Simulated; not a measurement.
# S8Cu4La4, PBE: a self-consistent calculation at fixed positions

Program: an electronic-structure code (development build), plane waves with its own PAW datasets. The cell matches entry 2107253 of the Crystallography Open Database, at 0.993 times its volume per atom.

## Input

Lengths are in Å, energies in eV and positions fractional. Keys for the starting density, mixing and convergence are left out.

```yaml
crystal:
  lattice:
    - [4.190309, 0.0, 5.138033]
    - [0.0, 7.307611, 0.0]
    - [-4.637684, 0.0, 5.138033]
  atoms:
    - { symbol: S, position: [0.5877, 0.228, 0.9981] }
    - { symbol: S, position: [0.4123, 0.728, 0.5019] }
    - { symbol: S, position: [0.4123, 0.772, 0.0019] }
    - { symbol: S, position: [0.5877, 0.272, 0.4981] }
    - { symbol: S, position: [0.0858, 0.3822, 0.2204] }
    - { symbol: S, position: [0.9142, 0.8822, 0.2796] }
    - { symbol: S, position: [0.9142, 0.6178, 0.7796] }
    - { symbol: S, position: [0.0858, 0.1178, 0.7204] }
    - { symbol: Cu, position: [0.91, 0.1523, 0.0695] }
    - { symbol: Cu, position: [0.09, 0.6523, 0.4305] }
    - { symbol: Cu, position: [0.09, 0.8477, 0.9305] }
    - { symbol: Cu, position: [0.91, 0.3477, 0.5695] }
    - { symbol: La, position: [0.307, 0.0546, 0.3024] }
    - { symbol: La, position: [0.693, 0.5546, 0.1976] }
    - { symbol: La, position: [0.693, 0.9454, 0.6976] }
    - { symbol: La, position: [0.307, 0.4454, 0.8024] }
kpoints:
  mp_grid: { grid: [3, 3, 3], shift: [0.5, 0.5, 0.5] }
magnetization:
  spin_polarized: false
scf:
  occupations: { method: fermi_dirac }
  lower_state_search: "off"
hamiltonian:
  pseudopotentials: { kind: paw }
  xc: pbe
basis:
  ecutwfc: 420
```

## Result

- Free energy: -58741.0864 eV per cell, -3671.3179 eV per atom (its zero depends on the PAW datasets)
- Energy extrapolated to zero smearing: -58741.0863 eV per cell
- Valence electrons: 168
- k-points at the start of the run: 10
- Spin: not polarised

Electrons near each atom are the smooth valence density's integral over a sphere (radii in Å: S 1.32, Cu 1.40, La 1.40). The spheres may overlap, only waves up to 11 Å⁻¹ are summed, and the values aren't ionic charges.

| Atom | Electrons |
|---|---|
| S 1 | 5.44 |
| S 2 | 5.44 |
| S 3 | 5.44 |
| S 4 | 5.44 |
| S 5 | 5.43 |
| S 6 | 5.43 |
| S 7 | 5.43 |
| S 8 | 5.43 |
| Cu 9 | 18.59 |
| Cu 10 | 18.59 |
| Cu 11 | 18.59 |
| Cu 12 | 18.59 |
| La 13 | 8.18 |
| La 14 | 8.18 |
| La 15 | 8.18 |
| La 16 | 8.18 |

Long-wave Fourier components of the smooth valence density, as its integral over the cell times exp(-iG·r), in electrons:

| h k l | d, Å | Re | Im |
|---|---|---|---|
| 1 0 0 | 6.553 | 48.2 | 0.00 |
| 0 1 1 | 4.994 | 26.8 | 0.00 |
| 0 1 -1 | 4.994 | 26.8 | 0.00 |
| 1 1 0 | 4.879 | 24.0 | 0.00 |
| 1 -1 0 | 4.879 | -24.0 | 0.00 |
| 1 1 1 | 4.203 | 21.4 | 0.00 |
| 1 -1 1 | 4.203 | 21.4 | 0.00 |
| 1 1 -1 | 3.776 | 31.7 | 0.00 |
| 1 -1 -1 | 3.776 | 31.7 | 0.00 |
| 0 2 0 | 3.654 | -17.1 | 0.00 |
| 0 0 2 | 3.421 | 24.9 | 0.00 |
| 2 0 0 | 3.277 | 23.2 | 0.00 |
| 1 0 2 | 3.241 | 50.2 | 0.00 |
| 0 2 1 | 3.223 | -23.0 | 0.00 |

This state isn't known to be the ground state.
